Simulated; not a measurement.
# B4Fe4Gd2, LDA: a self-consistent calculation at fixed positions

Program: an electronic-structure code (development build), plane waves with its own PAW datasets. The cell is a known structure type with other elements put in, at an estimated volume. It was generated, and needn't be a real material.

## Input

Lengths are in Å, energies in eV and positions fractional. Keys for the starting density, mixing and convergence are left out.

```yaml
crystal:
  lattice:
    - [0.0, 4.48967367, 2.82208043]
    - [0.0, -4.48967367, 2.82208043]
    - [5.21431513, 0.0, -2.82208043]
  atoms:
    - { symbol: B, position: [0.694, 0.806, 0.25] }
    - { symbol: B, position: [0.056, 0.444, 0.25] }
    - { symbol: B, position: [0.306, 0.194, 0.75] }
    - { symbol: B, position: [0.944, 0.556, 0.75] }
    - { symbol: Fe, position: [0.74713, 0.49713, 0.99426] }
    - { symbol: Fe, position: [0.00287, 0.75287, 0.50574] }
    - { symbol: Fe, position: [0.25287, 0.50287, 0.00574] }
    - { symbol: Fe, position: [0.99713, 0.24713, 0.49426] }
    - { symbol: Gd, position: [0.375, 0.125, 0.25] }
    - { symbol: Gd, position: [0.625, 0.875, 0.75] }
kpoints:
  mp_grid: { grid: [4, 4, 4], shift: [0.0, 0.0, 0.5] }
magnetization:
  spin_polarized: false
scf:
  occupations: { method: cold, width: 0.0496 }
  lower_state_search: "off"
hamiltonian:
  pseudopotentials: { kind: paw }
  xc: lda
basis:
  ecutwfc: 420
```

## Result

- Free energy: -36521.5702 eV per cell, -3652.1570 eV per atom (its zero depends on the PAW datasets)
- Energy extrapolated to zero smearing: -36521.5630 eV per cell
- Valence electrons: 112
- k-points at the start of the run: 15
- Spin: not polarised

Electrons near each atom are the smooth valence density's integral over a sphere (radii in Å: B 1.15, Fe 1.40, Gd 1.40). The spheres may overlap, only waves up to 11 Å⁻¹ are summed, and the values aren't ionic charges.

| Atom | Electrons |
|---|---|
| B 1 | 2.93 |
| B 2 | 2.93 |
| B 3 | 2.93 |
| B 4 | 2.93 |
| Fe 5 | 16.33 |
| Fe 6 | 16.33 |
| Fe 7 | 16.33 |
| Fe 8 | 16.33 |
| Gd 9 | 15.85 |
| Gd 10 | 15.85 |

Long-wave Fourier components of the smooth valence density, as its integral over the cell times exp(-iG·r), in electrons:

| h k l | d, Å | Re | Im |
|---|---|---|---|
| 0 1 0 | 4.344 | -9.94 | 0.00 |
| 0 1 -1 | 4.344 | -9.94 | 0.00 |
| 1 0 0 | 4.344 | 9.94 | 0.00 |
| 1 0 -1 | 4.344 | -9.94 | 0.00 |
| 1 -1 1 | 3.402 | -17.1 | 0.00 |
| 1 -1 -1 | 3.402 | 17.1 | 0.00 |
| 0 1 1 | 2.811 | -35.8 | 0.00 |
| 0 1 -2 | 2.811 | -35.8 | 0.00 |
| 1 0 1 | 2.811 | -35.8 | 0.00 |
| 1 0 -2 | 2.811 | 35.8 | 0.00 |
| 0 0 2 | 2.607 | 19.0 | 0.00 |
| 1 -2 0 | 2.563 | -4.71 | 0.00 |
| 1 -2 1 | 2.563 | 4.71 | 0.00 |
| 2 -1 0 | 2.563 | 4.71 | 0.00 |

This state isn't known to be the ground state.
